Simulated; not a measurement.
# Ta5O9Ba2, a composed functional: a self-consistent calculation at fixed positions

Program: an electronic-structure code (development build), plane waves with its own PAW datasets. The cell is a known structure type with other elements put in, then strained and with its atoms displaced. It was generated, and needn't be a real material.

## Input

Lengths are in Å, energies in eV and positions fractional. Keys for the starting density, mixing and convergence are left out.

```yaml
crystal:
  lattice:
    - [4.203781, -0.029328, 0.000759]
    - [-0.029328, 4.267019, 0.023768]
    - [0.002227, 0.069702, 12.370421]
  atoms:
    - { symbol: Ta, position: [0.988101, 0.504257, 0.49683] }
    - { symbol: Ta, position: [0.495884, 0.004595, 0.499862] }
    - { symbol: O, position: [0.98967, 0.998523, 0.498119] }
    - { symbol: O, position: [0.50027, 0.498807, 0.151258] }
    - { symbol: O, position: [0.48686, 0.495825, 0.84688] }
    - { symbol: Ba, position: [0.000974, 0.007221, 0.168575] }
    - { symbol: Ba, position: [0.991979, 0.983695, 0.839642] }
    - { symbol: Ta, position: [0.505188, 0.510501, 0.327912] }
    - { symbol: Ta, position: [0.497498, 0.506538, 0.670211] }
    - { symbol: Ta, position: [0.508681, 0.499835, 0.997855] }
    - { symbol: O, position: [0.496679, 0.998408, 0.001163] }
    - { symbol: O, position: [0.996662, 0.497949, 0.005429] }
    - { symbol: O, position: [0.502833, 0.998434, 0.305214] }
    - { symbol: O, position: [0.000752, 0.502688, 0.307116] }
    - { symbol: O, position: [0.498341, 0.996285, 0.696142] }
    - { symbol: O, position: [0.002685, 0.498299, 0.690521] }
kpoints:
  mp_grid: { grid: [4, 4, 2], shift: [0.0, 0.5, 0.5] }
magnetization:
  spin_polarized: false
scf:
  occupations: { method: gaussian, width: 0.1405 }
  lower_state_search: "off"
hamiltonian:
  pseudopotentials: { kind: paw }
  xc: { exchange: { b88: 0.71, slater: 0.29 }, correlation: pbe }
basis:
  ecutwfc: 420
```

## Result

- Free energy: -66181.8381 eV per cell, -4136.3649 eV per atom (its zero depends on the PAW datasets)
- Energy extrapolated to zero smearing: -66181.8150 eV per cell
- Valence electrons: 139
- k-points at the start of the run: 16
- Spin: not polarised

Electrons near each atom are the smooth valence density's integral over a sphere (radii in Å: Ta 1.40, O 0.95, Ba 1.40). The spheres may overlap, only waves up to 11 Å⁻¹ are summed, and the values aren't ionic charges.

| Atom | Electrons |
|---|---|
| Ta 1 | 11.30 |
| Ta 2 | 11.31 |
| O 3 | 5.77 |
| O 4 | 5.75 |
| O 5 | 5.76 |
| Ba 6 | 7.41 |
| Ba 7 | 7.40 |
| Ta 8 | 11.37 |
| Ta 9 | 11.33 |
| Ta 10 | 11.85 |
| O 11 | 5.67 |
| O 12 | 5.68 |
| O 13 | 5.67 |
| O 14 | 5.69 |
| O 15 | 5.65 |
| O 16 | 5.67 |

Long-wave Fourier components of the smooth valence density, as its integral over the cell times exp(-iG·r), in electrons:

| h k l | d, Å | Re | Im |
|---|---|---|---|
| 0 0 1 | 12.370 | -10.2 | -0.70 |
| 0 0 2 | 6.185 | 9.56 | 0.50 |
| 0 1 0 | 4.266 | -21.0 | 1.33 |
| 1 0 0 | 4.204 | -21.0 | 1.15 |
| 0 0 3 | 4.123 | 10.6 | 0.02 |
| 0 1 1 | 4.047 | -5.70 | -0.46 |
| 0 1 -1 | 4.019 | -5.04 | -0.53 |
| 1 0 1 | 3.981 | -5.09 | -1.07 |
| 1 0 -1 | 3.979 | -6.45 | 0.18 |
| 0 1 2 | 3.530 | 3.24 | -0.23 |
| 0 1 -2 | 3.494 | 4.68 | -1.00 |
| 1 0 2 | 3.477 | 4.21 | 1.26 |
| 1 0 -2 | 3.476 | 4.83 | 1.02 |
| 0 0 4 | 3.092 | 20.2 | 0.54 |

This state isn't known to be the ground state.
